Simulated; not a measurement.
# Sr2InTaO6, LDA: a self-consistent calculation at fixed positions

Program: an electronic-structure code (development build), plane waves with its own PAW datasets. The cell is strained, with displaced atoms. It was generated, and needn't be a real material.

## Input

Lengths are in Å, energies in eV and positions fractional. Keys for the starting density, mixing and convergence are left out.

```yaml
crystal:
  lattice:
    - [-0.017614, 4.143805, 4.148994]
    - [4.134452, -0.006595, 4.137975]
    - [4.129162, 4.127497, -0.001305]
  atoms:
    - { symbol: Sr, position: [0.254358, 0.243133, 0.241403] }
    - { symbol: Sr, position: [0.740214, 0.737647, 0.754012] }
    - { symbol: In, position: [0.979008, 0.00231, 0.004907] }
    - { symbol: Ta, position: [0.509049, 0.507707, 0.503095] }
    - { symbol: O, position: [0.750882, 0.243796, 0.272862] }
    - { symbol: O, position: [0.264092, 0.760425, 0.238482] }
    - { symbol: O, position: [0.245152, 0.763665, 0.723517] }
    - { symbol: O, position: [0.731478, 0.252494, 0.752528] }
    - { symbol: O, position: [0.252807, 0.254312, 0.748107] }
    - { symbol: O, position: [0.726138, 0.751507, 0.276108] }
kpoints:
  mp_grid: { grid: [4, 4, 4], shift: [0.5, 0.5, 0.5] }
magnetization:
  spin_polarized: false
scf:
  occupations: { method: fermi_dirac }
  lower_state_search: "off"
hamiltonian:
  pseudopotentials: { kind: paw }
  xc: lda
basis:
  ecutwfc: 420
```

## Result

- Free energy: -25371.5330 eV per cell, -2537.1533 eV per atom (its zero depends on the PAW datasets)
- Energy extrapolated to zero smearing: -25371.5330 eV per cell
- Valence electrons: 82
- k-points at the start of the run: 32
- Spin: not polarised

Electrons near each atom are the smooth valence density's integral over a sphere (radii in Å: Sr 1.40, In 1.40, Ta 1.40, O 0.95). The spheres may overlap, only waves up to 11 Å⁻¹ are summed, and the values aren't ionic charges.

| Atom | Electrons |
|---|---|
| Sr 1 | 7.96 |
| Sr 2 | 7.96 |
| In 3 | 11.85 |
| Ta 4 | 11.81 |
| O 5 | 5.66 |
| O 6 | 5.63 |
| O 7 | 5.68 |
| O 8 | 5.72 |
| O 9 | 5.63 |
| O 10 | 5.74 |

Long-wave Fourier components of the smooth valence density, as the integral over the cell of the density times exp(-iG·r), in electrons:

| h k l | d, Å | Re | Im |
|---|---|---|---|
| 1 0 0 | 4.799 | -1.89 | 1.65 |
| 0 1 0 | 4.782 | 1.30 | 0.23 |
| 0 0 1 | 4.774 | -0.98 | -0.05 |
| 1 1 1 | 4.772 | -1.18 | 1.91 |
| 1 1 0 | 4.144 | 15.8 | -1.70 |
| 0 1 1 | 4.141 | 15.9 | -2.95 |
| 1 0 1 | 4.139 | 15.7 | -0.42 |
| 1 -1 0 | 2.935 | 13.6 | 0.58 |
| 1 0 -1 | 2.933 | 13.7 | -0.41 |
| 2 1 1 | 2.932 | 13.4 | 1.08 |
| 0 1 -1 | 2.925 | 13.5 | 0.15 |
| 1 2 1 | 2.925 | 13.4 | 1.10 |
| 1 1 2 | 2.919 | 13.7 | -0.83 |
| 2 1 0 | 2.503 | 1.30 | 2.70 |

This state isn't known to be the ground state.
